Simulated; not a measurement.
# RhLa2In7, PBE: a self-consistent calculation at fixed positions

Program: an electronic-structure code (development build), plane waves with its own PAW datasets. The cell is a crystal's, with a point defect. It was generated, and needn't be a real material.

## Input

Lengths are in Å, energies in eV and positions fractional. Keys for the starting density, mixing and convergence are left out.

```yaml
crystal:
  lattice:
    - [4.798242, -0.101178, 0.10676]
    - [-0.101178, 4.859492, 0.162836]
    - [0.280512, 0.427851, 12.694246]
  atoms:
    - { symbol: Rh, position: [0.046051, 0.982495, 0.983458] }
    - { symbol: La, position: [0.039238, 0.04447, 0.31577] }
    - { symbol: La, position: [0.97455, 0.006663, 0.696863] }
    - { symbol: In, position: [0.53962, 0.016313, 0.483633] }
    - { symbol: In, position: [0.996369, 0.467936, 0.501268] }
    - { symbol: In, position: [0.558904, 0.987851, 0.135574] }
    - { symbol: In, position: [0.494429, 0.033845, 0.881625] }
    - { symbol: In, position: [0.01558, 0.481488, 0.870819] }
    - { symbol: In, position: [0.531468, 0.461407, 0.294376] }
    - { symbol: In, position: [0.530442, 0.455264, 0.691251] }
kpoints:
  mp_grid: { grid: [4, 4, 2], shift: [0.0, 0.0, 0.5] }
magnetization:
  spin_polarized: false
scf:
  occupations: { method: fermi_dirac }
  lower_state_search: "off"
hamiltonian:
  pseudopotentials: { kind: paw }
  xc: pbe
basis:
  ecutwfc: 420
```

## Result

- Free energy: -58089.8255 eV per cell, -5808.9826 eV per atom (its zero depends on the PAW datasets)
- Energy extrapolated to zero smearing: -58089.7120 eV per cell
- Valence electrons: 130
- k-points at the start of the run: 16
- Spin: not polarised

Electrons near each atom are the smooth valence density's integral over a sphere (radii in Å: Rh 1.40, La 1.40, In 1.40). The spheres may overlap, only waves up to 11 Å⁻¹ are summed, and the values aren't ionic charges.

| Atom | Electrons |
|---|---|
| Rh 1 | 16.10 |
| La 2 | 8.26 |
| La 3 | 8.25 |
| In 4 | 11.45 |
| In 5 | 11.43 |
| In 6 | 11.37 |
| In 7 | 11.55 |
| In 8 | 11.43 |
| In 9 | 11.46 |
| In 10 | 11.46 |

Long-wave Fourier components of the smooth valence density, as its integral over the cell times exp(-iG·r), in electrons:

| h k l | d, Å | Re | Im |
|---|---|---|---|
| 0 0 1 | 12.663 | 2.10 | 8.61 |
| 0 0 2 | 6.331 | 5.85 | 15.9 |
| 0 1 0 | 4.848 | 18.4 | -11.7 |
| 1 0 0 | 4.791 | -1.92 | 4.39 |
| 0 1 1 | 4.635 | 23.3 | -1.69 |
| 1 0 1 | 4.552 | 9.54 | 4.40 |
| 0 1 -1 | 4.427 | 20.1 | 11.9 |
| 1 0 -1 | 4.414 | 5.76 | -16.4 |
| 0 0 3 | 4.221 | -0.17 | 10.6 |
| 0 1 2 | 3.983 | 22.5 | 0.75 |
| 1 0 2 | 3.909 | 25.2 | 6.70 |
| 1 0 -2 | 3.738 | 11.9 | -14.8 |
| 0 1 -2 | 3.728 | 14.1 | 5.90 |
| 1 -1 0 | 3.486 | -4.91 | -4.79 |

This state isn't known to be the ground state.
